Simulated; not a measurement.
# In8Yb2Ni2, a composed functional: a self-consistent calculation at fixed positions

Program: an electronic-structure code (development build), plane waves with its own PAW datasets. The cell matches entry 1538622 of the Crystallography Open Database, at 0.985 times its volume per atom.

## Input

Lengths are in Å, energies in eV and positions fractional. Keys for the starting density, mixing and convergence are left out.

```yaml
crystal:
  lattice:
    - [2.18822296, 8.26230798, 0.0]
    - [2.18822296, -8.26230798, 0.0]
    - [0.0, 0.0, -7.24233138]
  atoms:
    - { symbol: In, position: [0.5, 0.5, 0.0] }
    - { symbol: In, position: [0.5, 0.5, 0.5] }
    - { symbol: In, position: [0.92806, 0.07194, 0.75] }
    - { symbol: In, position: [0.07194, 0.92806, 0.25] }
    - { symbol: Yb, position: [0.12458, 0.87542, 0.75] }
    - { symbol: Yb, position: [0.87542, 0.12458, 0.25] }
    - { symbol: In, position: [0.31304, 0.68696, 0.95156] }
    - { symbol: In, position: [0.68696, 0.31304, 0.45156] }
    - { symbol: In, position: [0.68696, 0.31304, 0.04844] }
    - { symbol: In, position: [0.31304, 0.68696, 0.54844] }
    - { symbol: Ni, position: [0.77398, 0.22602, 0.75] }
    - { symbol: Ni, position: [0.22602, 0.77398, 0.25] }
kpoints:
  mp_grid: { grid: [4, 4, 3], shift: [0.5, 0.5, 0.0] }
magnetization:
  spin_polarized: false
scf:
  occupations: { method: fermi_dirac }
  lower_state_search: standard
hamiltonian:
  pseudopotentials: { kind: paw }
  xc: { exchange: r2scan, correlation: pbesol }
basis:
  ecutwfc: 500
```

## Result

- Free energy: -84304.8054 eV per cell, -7025.4004 eV per atom (its zero depends on the PAW datasets)
- Energy extrapolated to zero smearing: -84304.6879 eV per cell
- Valence electrons: 188
- k-points at the start of the run: 12
- Spin: not polarised

Electrons near each atom are the smooth valence density's integral over a sphere (radii in Å: In 1.40, Yb 1.40, Ni 1.38). The spheres may overlap, only waves up to 11 Å⁻¹ are summed, and the values aren't ionic charges.

| Atom | Electrons |
|---|---|
| In 1 | 11.49 |
| In 2 | 11.49 |
| In 3 | 11.55 |
| In 4 | 11.55 |
| Yb 5 | 21.98 |
| Yb 6 | 21.98 |
| In 7 | 11.61 |
| In 8 | 11.61 |
| In 9 | 11.61 |
| In 10 | 11.61 |
| Ni 11 | 17.77 |
| Ni 12 | 17.77 |

Long-wave Fourier components of the smooth valence density, as its integral over the cell times exp(-iG·r), in electrons:

| h k l | d, Å | Re | Im |
|---|---|---|---|
| 1 -1 0 | 8.262 | -27.7 | 0.00 |
| 1 -1 1 | 5.446 | 5.92 | 0.00 |
| 1 -1 -1 | 5.446 | -5.92 | 0.00 |
| 0 1 0 | 4.231 | 15.2 | 0.00 |
| 1 0 0 | 4.231 | 15.2 | 0.00 |
| 2 -2 0 | 4.131 | 1.32 | 0.00 |
| 0 1 1 | 3.653 | 1.81 | 0.00 |
| 0 1 -1 | 3.653 | -1.81 | 0.00 |
| 1 0 1 | 3.653 | -1.81 | 0.00 |
| 1 0 -1 | 3.653 | 1.81 | 0.00 |
| 0 0 2 | 3.621 | -37.2 | 0.00 |
| 2 -2 1 | 3.588 | 10.6 | 0.00 |
| 2 -2 -1 | 3.588 | -10.6 | 0.00 |
| 1 -2 0 | 3.427 | -19.3 | 0.00 |

This state isn't known to be the ground state.
